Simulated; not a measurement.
# Se4Ag2In2, PBE: a self-consistent calculation at fixed positions

Program: an electronic-structure code (development build), plane waves with its own PAW datasets. The cell is strained, with displaced atoms. It was generated, and needn't be a real material.

## Input

Lengths are in Å, energies in eV and positions fractional. Keys for the starting density, mixing and convergence are left out.

```yaml
crystal:
  lattice:
    - [0.008688, 6.065527, -0.028101]
    - [5.842645, 0.008688, -0.098483]
    - [3.019753, 3.063954, -5.802745]
  atoms:
    - { symbol: Se, position: [0.386602, 0.389221, 0.733281] }
    - { symbol: Se, position: [0.585946, 0.107433, 0.268732] }
    - { symbol: Se, position: [0.884132, 0.875909, 0.740805] }
    - { symbol: Se, position: [0.125684, 0.614776, 0.246674] }
    - { symbol: Ag, position: [0.986648, 0.989856, 0.00499] }
    - { symbol: Ag, position: [0.7446, 0.260279, 0.501486] }
    - { symbol: In, position: [0.481953, 0.513476, 0.020155] }
    - { symbol: In, position: [0.244094, 0.746789, 0.506738] }
kpoints:
  mp_grid: { grid: [4, 4, 3], shift: [0.5, 0.0, 0.0] }
magnetization:
  spin_polarized: false
scf:
  occupations: { method: fermi_dirac }
  lower_state_search: "off"
hamiltonian:
  pseudopotentials: { kind: paw }
  xc: pbe
basis:
  ecutwfc: 420
```

## Result

- Free energy: -48255.1063 eV per cell, -6031.8883 eV per atom (its zero depends on the PAW datasets)
- Energy extrapolated to zero smearing: -48255.1055 eV per cell
- Valence electrons: 128
- k-points at the start of the run: 24
- Spin: not polarised

Electrons near each atom are the smooth valence density's integral over a sphere (radii in Å: Se 1.40, Ag 1.40, In 1.40). The spheres may overlap, only waves up to 11 Å⁻¹ are summed, and the values aren't ionic charges.

| Atom | Electrons |
|---|---|
| Se 1 | 15.18 |
| Se 2 | 15.23 |
| Se 3 | 15.20 |
| Se 4 | 15.29 |
| Ag 5 | 18.12 |
| Ag 6 | 18.22 |
| In 7 | 11.62 |
| In 8 | 11.74 |

Long-wave Fourier components of the smooth valence density, as the integral over the cell of the density times exp(-iG·r), in electrons:

| h k l | d, Å | Re | Im |
|---|---|---|---|
| 0 0 1 | 5.737 | -3.77 | -1.25 |
| 1 0 1 | 5.383 | 5.56 | -3.61 |
| 1 0 0 | 5.342 | 3.50 | 3.55 |
| 0 1 1 | 5.276 | 5.87 | 9.11 |
| 0 1 0 | 5.136 | 4.32 | -2.65 |
| 1 1 1 | 4.213 | -0.50 | 6.24 |
| 1 -1 0 | 4.201 | 0.03 | -0.80 |
| 1 1 2 | 3.446 | 47.9 | -48.8 |
| 1 -1 -1 | 3.418 | 43.2 | -41.3 |
| 1 -1 1 | 3.362 | 42.5 | 48.0 |
| 1 1 0 | 3.347 | 41.2 | 47.9 |
| 0 1 2 | 3.249 | 7.04 | -0.73 |
| 1 0 2 | 3.249 | 3.95 | 7.13 |
| 1 0 -1 | 3.222 | 9.64 | -7.87 |

This state isn't known to be the ground state.
